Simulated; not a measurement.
# Ag2Yb2Se4, r2SCAN +U: a self-consistent calculation at fixed positions

Program: an electronic-structure code (development build), plane waves with its own PAW datasets. The cell is a known structure type with other elements put in, then strained and with its atoms displaced. It was generated, and needn't be a real material.

## Input

Lengths are in Å, energies in eV and positions fractional. Keys for the starting density, mixing and convergence are left out.

```yaml
crystal:
  lattice:
    - [0.001218, 5.633396, -0.004424]
    - [5.625042, 0.001218, -0.007698]
    - [2.821612, 2.822181, -6.209718]
  atoms:
    - { symbol: Ag, position: [0.006588, 0.036829, 0.961775] }
    - { symbol: Ag, position: [0.777938, 0.264121, 0.482975] }
    - { symbol: Yb, position: [0.533022, 0.538901, 0.940642] }
    - { symbol: Yb, position: [0.300313, 0.777198, 0.470385] }
    - { symbol: Se, position: [0.211084, 0.209389, 0.597918] }
    - { symbol: Se, position: [0.964987, 0.44264, 0.086204] }
    - { symbol: Se, position: [0.736881, 0.753771, 0.512372] }
    - { symbol: Se, position: [0.447168, 0.049318, 0.005487] }
kpoints:
  mp_grid: { grid: [4, 4, 3], shift: [0.5, 0.5, 0.5] }
magnetization:
  spin_polarized: true
scf:
  occupations: { method: fermi_dirac }
hamiltonian:
  pseudopotentials: { kind: paw }
  xc: r2scan
  hubbard:
    projectors: all-electron-ortho-atomic
    sites: [{ species: Yb, l: f, u_eff: 2.72 }]
basis:
  ecutwfc: 500
```

## Result

- Free energy: -64739.1683 eV per cell, -8092.3960 eV per atom (its zero depends on the PAW datasets)
- Energy extrapolated to zero smearing: -64739.0564 eV per cell
- Valence electrons: 150
- k-points at the start of the run: 24
- Spin: collinear
- Total spin moment of the cell: about 1.0 μB

Electrons near each atom are the smooth valence density's integral over a sphere (radii in Å: Ag 1.40, Yb 1.40, Se 1.40). The spheres may overlap, only waves up to 11 Å⁻¹ are summed, and the values aren't ionic charges. The spin moments are the program's own, from other spheres that don't overlap.

| Atom | Electrons | Spin moment, μB |
|---|---|---|
| Ag 1 | 18.16 | 0.01 |
| Ag 2 | 17.98 | 0.01 |
| Yb 3 | 21.99 | 0.46 |
| Yb 4 | 21.97 | 0.41 |
| Se 5 | 15.23 | 0.01 |
| Se 6 | 15.09 | 0.02 |
| Se 7 | 15.20 | 0.01 |
| Se 8 | 15.13 | 0.02 |

Long-wave Fourier components of the smooth valence density, as its integral over the cell times exp(-iG·r), in electrons:

| h k l | d, Å | Re | Im |
|---|---|---|---|
| 0 0 1 | 6.204 | -0.90 | 7.60 |
| 1 0 1 | 5.133 | 2.36 | -5.59 |
| 0 1 1 | 5.128 | -1.10 | -9.65 |
| 1 0 0 | 5.126 | -4.60 | -0.96 |
| 0 1 0 | 5.118 | 2.12 | -3.61 |
| 1 1 1 | 3.981 | 0.88 | 4.00 |
| 1 -1 0 | 3.980 | 2.54 | 2.86 |
| 1 1 2 | 3.355 | 18.5 | 20.4 |
| 1 -1 -1 | 3.351 | 18.8 | -35.5 |
| 1 -1 1 | 3.348 | 19.3 | 20.8 |
| 1 1 0 | 3.346 | 13.8 | -36.0 |
| 0 1 2 | 3.336 | -9.39 | 6.91 |
| 1 0 2 | 3.336 | -14.8 | -13.6 |
| 1 0 -1 | 3.331 | -6.29 | 7.99 |

This state isn't known to be the ground state.
